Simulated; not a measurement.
# Ni4C4O12, PBE +U: a self-consistent calculation at fixed positions

Program: an electronic-structure code (development build), plane waves with its own PAW datasets. The cell is a known structure type with other elements put in, at an estimated volume. It was generated, and needn't be a real material.

## Input

Lengths are in Å, energies in eV and positions fractional. Keys for the starting density, mixing and convergence are left out.

```yaml
crystal:
  lattice:
    - [2.2517499, 3.90014456, 0.0]
    - [-2.2517489, 1.30005118, 4.56402123]
    - [4.5034988, -2.60009338, 4.56402123]
  atoms:
    - { symbol: Ni, position: [0.0, 0.0, 0.0], spin: 2.0 }
    - { symbol: Ni, position: [0.5, 0.5, 0.5], spin: 2.0 }
    - { symbol: Ni, position: [0.0, 0.0, 0.5], spin: -2.0 }
    - { symbol: Ni, position: [0.5, 0.5, 0.0], spin: -2.0 }
    - { symbol: C, position: [0.0, 0.5, 0.25] }
    - { symbol: C, position: [0.5, 0.0, 0.75] }
    - { symbol: C, position: [0.0, 0.5, 0.75] }
    - { symbol: C, position: [0.5, 0.0, 0.25] }
    - { symbol: O, position: [0.13975, 0.36025, 0.38975] }
    - { symbol: O, position: [0.63975, 0.86025, 0.88975] }
    - { symbol: O, position: [0.13975, 0.63975, 0.11025] }
    - { symbol: O, position: [0.63975, 0.13975, 0.61025] }
    - { symbol: O, position: [0.2205, 0.0, 0.75] }
    - { symbol: O, position: [0.7205, 0.5, 0.25] }
    - { symbol: O, position: [0.36025, 0.13975, 0.11025] }
    - { symbol: O, position: [0.86025, 0.63975, 0.61025] }
    - { symbol: O, position: [0.36025, 0.86025, 0.38975] }
    - { symbol: O, position: [0.86025, 0.36025, 0.88975] }
    - { symbol: O, position: [0.2795, 0.5, 0.75] }
    - { symbol: O, position: [0.7795, 0.0, 0.25] }
kpoints:
  mp_grid: { grid: [4, 4, 3], shift: [0.5, 0.5, 0.5] }
magnetization:
  spin_polarized: true
scf:
  occupations: { method: fermi_dirac }
hamiltonian:
  pseudopotentials: { kind: paw }
  xc: pbe
  hubbard:
    projectors: all-electron-ortho-atomic
    sites: [{ species: Ni, l: d, u_eff: 1.41 }]
basis:
  ecutwfc: 420
```

## Result

- Free energy: -31161.4315 eV per cell, -1558.0716 eV per atom (its zero depends on the PAW datasets)
- Energy extrapolated to zero smearing: -31161.4315 eV per cell
- Valence electrons: 160
- k-points at the start of the run: 24
- Spin: collinear
- Total spin moment of the cell: about 0.0 μB

Electrons near each atom are the smooth valence density's integral over a sphere (radii in Å: Ni 1.38, C 1.06, O 0.95). The spheres may overlap, only waves up to 11 Å⁻¹ are summed, and the values aren't ionic charges. The spin moments are the program's own, from other spheres that don't overlap.

| Atom | Electrons | Spin moment, μB |
|---|---|---|
| Ni 1 | 17.99 | 1.57 |
| Ni 2 | 17.99 | 1.57 |
| Ni 3 | 17.99 | -1.57 |
| Ni 4 | 17.99 | -1.57 |
| C 5 | 6.34 | 0.00 |
| C 6 | 6.34 | 0.00 |
| C 7 | 6.34 | 0.00 |
| C 8 | 6.34 | 0.00 |
| O 9 | 6.07 | 0.00 |
| O 10 | 6.07 | 0.00 |
| O 11 | 6.07 | 0.00 |
| O 12 | 6.07 | 0.00 |
| O 13 | 6.07 | 0.00 |
| O 14 | 6.07 | 0.00 |
| O 15 | 6.07 | 0.00 |
| O 16 | 6.07 | 0.00 |
| O 17 | 6.07 | 0.00 |
| O 18 | 6.07 | 0.00 |
| O 19 | 6.07 | 0.00 |
| O 20 | 6.07 | 0.00 |

Long-wave Fourier components of the smooth valence density, as its integral over the cell times exp(-iG·r), in electrons:

| h k l | d, Å | Re | Im |
|---|---|---|---|
| 1 1 0 | 3.389 | 35.6 | 0.00 |
| 1 -1 0 | 3.389 | 35.6 | 0.00 |
| 0 0 2 | 3.389 | 35.6 | 0.00 |
| 1 1 2 | 2.573 | 66.5 | 0.00 |
| 0 2 0 | 2.573 | 66.5 | 0.00 |
| 1 -1 -2 | 2.573 | 66.5 | 0.00 |
| 0 2 2 | 2.282 | -2.27 | 0.00 |
| 2 0 0 | 2.252 | 33.0 | 0.00 |
| 1 -1 2 | 2.252 | 33.0 | 0.00 |
| 1 1 -2 | 2.252 | 33.0 | 0.00 |
| 2 1 1 | 2.019 | 28.7 | 0.00 |
| 1 2 -1 | 2.019 | -28.7 | 0.00 |
| 1 0 3 | 2.019 | -28.7 | 0.00 |
| 1 -2 1 | 2.019 | 28.7 | 0.00 |

This state isn't known to be the ground state.
